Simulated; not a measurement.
# Zn4Y4, PBE: a self-consistent calculation at fixed positions

Program: an electronic-structure code (development build), plane waves with its own PAW datasets. The cell is strained, with displaced atoms. It was generated, and needn't be a real material.

## Input

Lengths are in Å, energies in eV and positions fractional. Keys for the starting density, mixing and convergence are left out.

```yaml
crystal:
  lattice:
    - [3.683043, -0.005837, -3.625932]
    - [0.09924, 7.317595, 0.110915]
    - [3.513852, 0.105078, 3.456741]
  atoms:
    - { symbol: Zn, position: [0.965545, 0.248611, 0.499959] }
    - { symbol: Zn, position: [0.959292, 0.797223, 0.512083] }
    - { symbol: Zn, position: [0.451873, 0.221054, 0.011414] }
    - { symbol: Zn, position: [0.542564, 0.746214, 0.959238] }
    - { symbol: "Y", position: [0.999122, 0.020008, 0.997919] }
    - { symbol: "Y", position: [0.951921, 0.497756, 0.018403] }
    - { symbol: "Y", position: [0.465403, 0.015954, 0.459567] }
    - { symbol: "Y", position: [0.535603, 0.479402, 0.501519] }
kpoints:
  mp_grid: { grid: [4, 3, 4], shift: [0.0, 0.0, 0.0] }
magnetization:
  spin_polarized: false
scf:
  occupations: { method: fermi_dirac }
  lower_state_search: "off"
hamiltonian:
  pseudopotentials: { kind: paw }
  xc: pbe
basis:
  ecutwfc: 420
```

## Result

- Free energy: -28672.5879 eV per cell, -3584.0735 eV per atom (its zero depends on the PAW datasets)
- Energy extrapolated to zero smearing: -28672.4779 eV per cell
- Valence electrons: 92
- k-points at the start of the run: 26
- Spin: not polarised

Electrons near each atom are the smooth valence density's integral over a sphere (radii in Å: Zn 1.40, Y 1.40). The spheres may overlap, only waves up to 11 Å⁻¹ are summed, and the values aren't ionic charges.

| Atom | Electrons |
|---|---|
| Zn 1 | 11.34 |
| Zn 2 | 11.21 |
| Zn 3 | 11.35 |
| Zn 4 | 11.20 |
| Y 5 | 8.91 |
| Y 6 | 8.86 |
| Y 7 | 8.95 |
| Y 8 | 8.88 |

Long-wave Fourier components of the smooth valence density, as its integral over the cell times exp(-iG·r), in electrons:

| h k l | d, Å | Re | Im |
|---|---|---|---|
| 0 1 0 | 7.313 | 5.12 | -3.81 |
| 1 0 0 | 5.168 | 0.29 | 7.13 |
| 0 0 1 | 4.925 | -0.13 | -0.08 |
| 1 -1 0 | 4.226 | 7.34 | -5.00 |
| 1 1 0 | 4.215 | -4.06 | -5.29 |
| 0 1 1 | 4.166 | -5.28 | 0.03 |
| 0 1 -1 | 4.008 | 2.84 | 1.82 |
| 0 2 0 | 3.656 | -10.2 | 0.21 |
| 1 0 1 | 3.594 | -12.3 | -2.98 |
| 1 0 -1 | 3.537 | -10.2 | -2.83 |
| 1 1 1 | 3.263 | -6.70 | 0.02 |
| 1 -1 -1 | 3.225 | 3.74 | -1.90 |
| 1 -1 1 | 3.190 | -1.91 | 4.05 |
| 1 1 -1 | 3.145 | -9.95 | -3.80 |

This state isn't known to be the ground state.
